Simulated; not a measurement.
# TeCu2MgO20KMoP2, PBE +U: a self-consistent calculation at fixed positions

Program: an electronic-structure code (development build), plane waves with its own PAW datasets. The cell is a stack of two films. It was generated, and needn't be a real material.

## Input

Lengths are in Å, energies in eV and positions fractional. Keys for the starting density, mixing and convergence are left out.

```yaml
crystal:
  lattice:
    - [5.270477, 0.00107, 0.000468]
    - [2.421462, -4.747109, 0.085387]
    - [0.001697, -0.348518, 18.93771]
  atoms:
    - { symbol: Te, position: [0.374192, 0.952017, 0.424709], spin: 0.0 }
    - { symbol: Cu, position: [0.709006, 0.275337, 0.426019], spin: 1.0 }
    - { symbol: Cu, position: [0.044957, 0.611244, 0.424468], spin: 1.0 }
    - { symbol: Mg, position: [0.39544, 0.923157, 0.142032], spin: 0.0 }
    - { symbol: O, position: [0.057647, 0.271007, 0.482983], spin: 0.0 }
    - { symbol: O, position: [0.667315, 0.932715, 0.475326], spin: 0.0 }
    - { symbol: O, position: [0.371573, 0.637109, 0.477029], spin: 0.0 }
    - { symbol: O, position: [0.093517, 0.931536, 0.365561], spin: 0.0 }
    - { symbol: O, position: [0.669725, 0.625917, 0.364168], spin: 0.0 }
    - { symbol: O, position: [0.383414, 0.23331, 0.365642], spin: 0.0 }
    - { symbol: O, position: [0.058555, 0.266413, 0.07689], spin: 0.0 }
    - { symbol: O, position: [0.715815, 0.921982, 0.07783], spin: 0.0 }
    - { symbol: O, position: [0.380052, 0.62912, 0.078605], spin: 0.0 }
    - { symbol: O, position: [0.052674, 0.934247, 0.213314], spin: 0.0 }
    - { symbol: O, position: [0.67279, 0.628284, 0.2169], spin: 0.0 }
    - { symbol: O, position: [0.362731, 0.26945, 0.216891], spin: 0.0 }
    - { symbol: K, position: [0.719652, 0.336299, 0.605685], spin: 0.0 }
    - { symbol: Mo, position: [0.75691, 0.359583, 0.795879], spin: -2.0 }
    - { symbol: P, position: [0.385028, 0.029355, 0.879257], spin: 0.0 }
    - { symbol: P, position: [0.086499, 0.734839, 0.717007], spin: 0.0 }
    - { symbol: O, position: [0.53041, 0.683008, 0.865362], spin: 0.0 }
    - { symbol: O, position: [0.396378, 0.623013, 0.723509], spin: 0.0 }
    - { symbol: O, position: [0.960303, 0.08522, 0.723359], spin: 0.0 }
    - { symbol: O, position: [0.086948, 0.138796, 0.877586], spin: 0.0 }
    - { symbol: O, position: [0.533088, 0.116042, 0.81748], spin: 0.0 }
    - { symbol: O, position: [0.963194, 0.612372, 0.776941], spin: 0.0 }
    - { symbol: O, position: [0.463875, 0.110654, 0.945712], spin: 0.0 }
    - { symbol: O, position: [0.031942, 0.664057, 0.638478], spin: 0.0 }
kpoints:
  mp_grid: { grid: [4, 4, 1], shift: [0.5, 0.0, 0.5] }
magnetization:
  spin_polarized: true
scf:
  occupations: { method: cold, width: 0.0249 }
hamiltonian:
  pseudopotentials: { kind: paw }
  xc: pbe
  hubbard:
    projectors: all-electron-ortho-atomic
    sites:
      - { species: Cu, l: d, u_eff: 4.98 }
      - { species: Mo, l: d, u_eff: 0.77 }
total_charge: -2
basis:
  ecutwfc: 420
```

## Result

- Free energy: -41467.1664 eV per cell, -1480.9702 eV per atom (its zero depends on the PAW datasets)
- Energy extrapolated to zero smearing: -41467.1663 eV per cell
- Valence electrons: 219
- k-points at the start of the run: 8
- Spin: collinear

Electrons near each atom are the smooth valence density's integral over a sphere (radii in Å: Te 1.40, Cu 1.40, Mg 1.40, O 0.95, K 1.40, Mo 1.40, P 1.39). The spheres may overlap, only waves up to 11 Å⁻¹ are summed, and the values aren't ionic charges. The spin moments are the program's own, from other spheres that don't overlap.

| Atom | Electrons | Spin moment, μB |
|---|---|---|
| Te 1 | 15.55 | -0.01 |
| Cu 2 | 18.52 | 0.61 |
| Cu 3 | 18.54 | 0.62 |
| Mg 4 | 9.39 | -0.01 |
| O 5 | 5.60 | 0.25 |
| O 6 | 5.81 | 0.12 |
| O 7 | 5.69 | 0.22 |
| O 8 | 5.63 | 0.31 |
| O 9 | 5.51 | 0.52 |
| O 10 | 5.67 | 0.25 |
| O 11 | 5.15 | 1.47 |
| O 12 | 5.18 | 1.38 |
| O 13 | 5.21 | 1.32 |
| O 14 | 5.15 | 1.48 |
| O 15 | 5.19 | 1.39 |
| O 16 | 5.14 | 1.53 |
| K 17 | 7.83 | 0.00 |
| Mo 18 | 12.49 | -0.97 |
| P 19 | 10.15 | 0.00 |
| P 20 | 9.06 | -0.01 |
| O 21 | 5.73 | 0.06 |
| O 22 | 5.97 | 0.00 |
| O 23 | 5.82 | 0.00 |
| O 24 | 6.01 | 0.02 |
| O 25 | 5.84 | 0.02 |
| O 26 | 5.85 | -0.01 |
| O 27 | 5.86 | 0.11 |
| O 28 | 5.75 | 0.00 |

Long-wave Fourier components of the smooth valence density, as its integral over the cell times exp(-iG·r), in electrons:

| h k l | d, Å | Re | Im |
|---|---|---|---|
| 0 0 1 | 18.928 | -40.3 | -8.75 |
| 0 0 2 | 9.464 | 7.08 | 46.5 |
| 0 0 3 | 6.309 | -34.7 | -73.8 |
| 0 1 0 | 4.745 | 2.59 | -3.30 |
| 0 0 4 | 4.732 | -24.1 | 42.4 |
| 1 0 0 | 4.695 | -7.98 | 3.29 |
| 0 1 1 | 4.643 | 26.0 | -14.1 |
| 1 0 -1 | 4.574 | -1.18 | -17.9 |
| 0 1 -1 | 4.564 | 8.94 | 10.6 |
| 1 0 1 | 4.540 | -29.6 | 1.77 |
| 1 1 0 | 4.518 | 6.64 | -14.6 |
| 1 1 1 | 4.414 | -14.5 | 0.23 |
| 1 1 -1 | 4.376 | -11.5 | -27.9 |
| 0 1 2 | 4.305 | 19.2 | -3.64 |

This state isn't known to be the ground state.
